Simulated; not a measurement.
# Sc10Pb6, revPBE: a self-consistent calculation at fixed positions

Program: an electronic-structure code (development build), plane waves with its own PAW datasets. The cell is disordered. It was generated, and needn't be a real material.

## Input

Lengths are in Å, energies in eV and positions fractional. Keys for the starting density, mixing and convergence are left out.

```yaml
crystal:
  lattice:
    - [8.221973, 0.307105, -0.086826]
    - [0.243239, 6.817524, 0.653416]
    - [-0.389011, 0.605189, 7.262962]
  atoms:
    - { symbol: Sc, position: [0.297338, 0.36803, 0.675238] }
    - { symbol: Sc, position: [0.316452, 0.803404, 0.281858] }
    - { symbol: Sc, position: [0.609053, 0.189353, 0.467731] }
    - { symbol: Sc, position: [0.960209, 0.910876, 0.119048] }
    - { symbol: Pb, position: [0.350945, 0.272621, 0.110262] }
    - { symbol: Pb, position: [0.16045, 0.147569, 0.40404] }
    - { symbol: Pb, position: [0.822817, 0.674382, 0.857925] }
    - { symbol: Pb, position: [0.610724, 0.983071, 0.15053] }
    - { symbol: Pb, position: [0.625551, 0.751057, 0.513299] }
    - { symbol: Pb, position: [0.995894, 0.33813, 0.070348] }
    - { symbol: Sc, position: [0.456471, 0.935734, 0.790627] }
    - { symbol: Sc, position: [0.030885, 0.731149, 0.532411] }
    - { symbol: Sc, position: [0.649509, 0.315998, 0.84932] }
    - { symbol: Sc, position: [0.602759, 0.556878, 0.159706] }
    - { symbol: Sc, position: [0.978455, 0.163468, 0.731211] }
    - { symbol: Sc, position: [0.195102, 0.660061, 0.927958] }
kpoints:
  mp_grid: { grid: [3, 3, 3], shift: [0.5, 0.0, 0.0] }
magnetization:
  spin_polarized: false
scf:
  occupations: { method: methfessel_paxton, width: 0.1 }
  lower_state_search: "off"
hamiltonian:
  pseudopotentials: { kind: paw }
  xc: revpbe
basis:
  ecutwfc: 420
```

## Result

- Free energy: -92886.6916 eV per cell, -5805.4182 eV per atom (its zero depends on the PAW datasets)
- Energy extrapolated to zero smearing: -92886.6912 eV per cell
- Valence electrons: 194
- k-points at the start of the run: 14
- Spin: not polarised

Electrons near each atom are the smooth valence density's integral over a sphere (radii in Å: Sc 1.40, Pb 1.40). The spheres may overlap, only waves up to 11 Å⁻¹ are summed, and the values aren't ionic charges.

| Atom | Electrons |
|---|---|
| Sc 1 | 9.52 |
| Sc 2 | 9.58 |
| Sc 3 | 9.51 |
| Sc 4 | 9.59 |
| Pb 5 | 12.31 |
| Pb 6 | 12.31 |
| Pb 7 | 12.33 |
| Pb 8 | 12.42 |
| Pb 9 | 12.26 |
| Pb 10 | 12.32 |
| Sc 11 | 9.49 |
| Sc 12 | 9.46 |
| Sc 13 | 9.59 |
| Sc 14 | 9.56 |
| Sc 15 | 9.47 |
| Sc 16 | 9.60 |

Long-wave Fourier components of the smooth valence density, as its integral over the cell times exp(-iG·r), in electrons:

| h k l | d, Å | Re | Im |
|---|---|---|---|
| 1 0 0 | 8.184 | -6.64 | -0.69 |
| 0 0 1 | 7.165 | 15.9 | -3.87 |
| 0 1 0 | 6.723 | 8.86 | -1.81 |
| 1 0 -1 | 5.602 | 13.0 | -2.45 |
| 1 1 0 | 5.422 | -17.1 | 0.31 |
| 0 1 1 | 5.415 | -12.7 | -17.4 |
| 1 0 1 | 5.202 | -2.53 | 13.8 |
| 1 -1 0 | 4.994 | 8.41 | 0.27 |
| 1 1 1 | 4.539 | -6.20 | 2.34 |
| 0 1 -1 | 4.513 | -12.1 | 8.19 |
| 1 -1 -1 | 4.493 | -11.5 | 6.17 |
| 1 1 -1 | 4.136 | 5.81 | 7.30 |
| 2 0 0 | 4.092 | 10.4 | -21.3 |
| 1 -1 1 | 3.790 | -4.80 | -5.24 |

This state isn't known to be the ground state.
